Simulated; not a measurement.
# Co2Si2Ce, PBE0: a self-consistent calculation at fixed positions

Program: an electronic-structure code (development build), plane waves with its own PAW datasets. The cell is a known structure type with other elements put in, at an estimated volume. It was generated, and needn't be a real material.

## Input

Lengths are in Å, energies in eV and positions fractional. Keys for the starting density, mixing and convergence are left out.

```yaml
crystal:
  lattice:
    - [0.0, 4.13947, 0.0]
    - [4.13947, 0.0, 0.0]
    - [2.069735, 2.069735, -4.89483]
  atoms:
    - { symbol: Co, position: [0.75, 0.25, 0.5] }
    - { symbol: Co, position: [0.25, 0.75, 0.5] }
    - { symbol: Si, position: [0.375, 0.375, 0.25] }
    - { symbol: Si, position: [0.625, 0.625, 0.75] }
    - { symbol: Ce, position: [0.0, 0.0, 0.0] }
kpoints:
  mp_grid: { grid: [3, 3, 2], shift: [0, 0, 0] }
magnetization:
  spin_polarized: false
scf:
  occupations: { method: gaussian, width: 0.0315 }
hamiltonian:
  pseudopotentials: { kind: paw }
  xc: pbe0
basis:
  ecutwfc: 420
```

## Result

The hybrid ran on the mesh above. Its free energy and density were then corrected to a 5×5×4 mesh, by adding the change that a PBE run showed between the two meshes.

- Free energy: -18100.8186 eV per cell, -3620.1637 eV per atom (its zero depends on the PAW datasets)
- Valence electrons: 54
- Spin: not polarised

Electrons near each atom are the smooth valence density's integral over a sphere (radii in Å: Co 1.39, Si 1.40, Ce 1.40). The spheres may overlap, only waves up to 11 Å⁻¹ are summed, and the values aren't ionic charges.

| Atom | Electrons |
|---|---|
| Co 1 | 16.79 |
| Co 2 | 16.79 |
| Si 3 | 3.56 |
| Si 4 | 3.56 |
| Ce 5 | 9.22 |

Long-wave Fourier components of the smooth valence density, as its integral over the cell times exp(-iG·r), in electrons:

| h k l | d, Å | Re | Im |
|---|---|---|---|
| 0 0 1 | 4.895 | -22.1 | 0.00 |
| 0 1 0 | 3.813 | 3.71 | 0.00 |
| 0 1 1 | 3.813 | 3.71 | 0.00 |
| 1 0 0 | 3.813 | 3.71 | 0.00 |
| 1 0 1 | 3.813 | 3.71 | 0.00 |
| 1 1 1 | 2.927 | -18.9 | 0.00 |
| 1 -1 0 | 2.927 | -18.9 | 0.00 |
| 0 1 2 | 2.563 | 4.01 | 0.00 |
| 0 1 -1 | 2.563 | 3.98 | 0.00 |
| 1 0 2 | 2.563 | 4.01 | 0.00 |
| 1 0 -1 | 2.563 | 3.98 | 0.00 |
| 1 1 0 | 2.512 | 25.8 | 0.00 |
| 1 1 2 | 2.512 | 25.8 | 0.00 |
| 1 -1 1 | 2.512 | 25.7 | 0.00 |

This state isn't known to be the ground state.
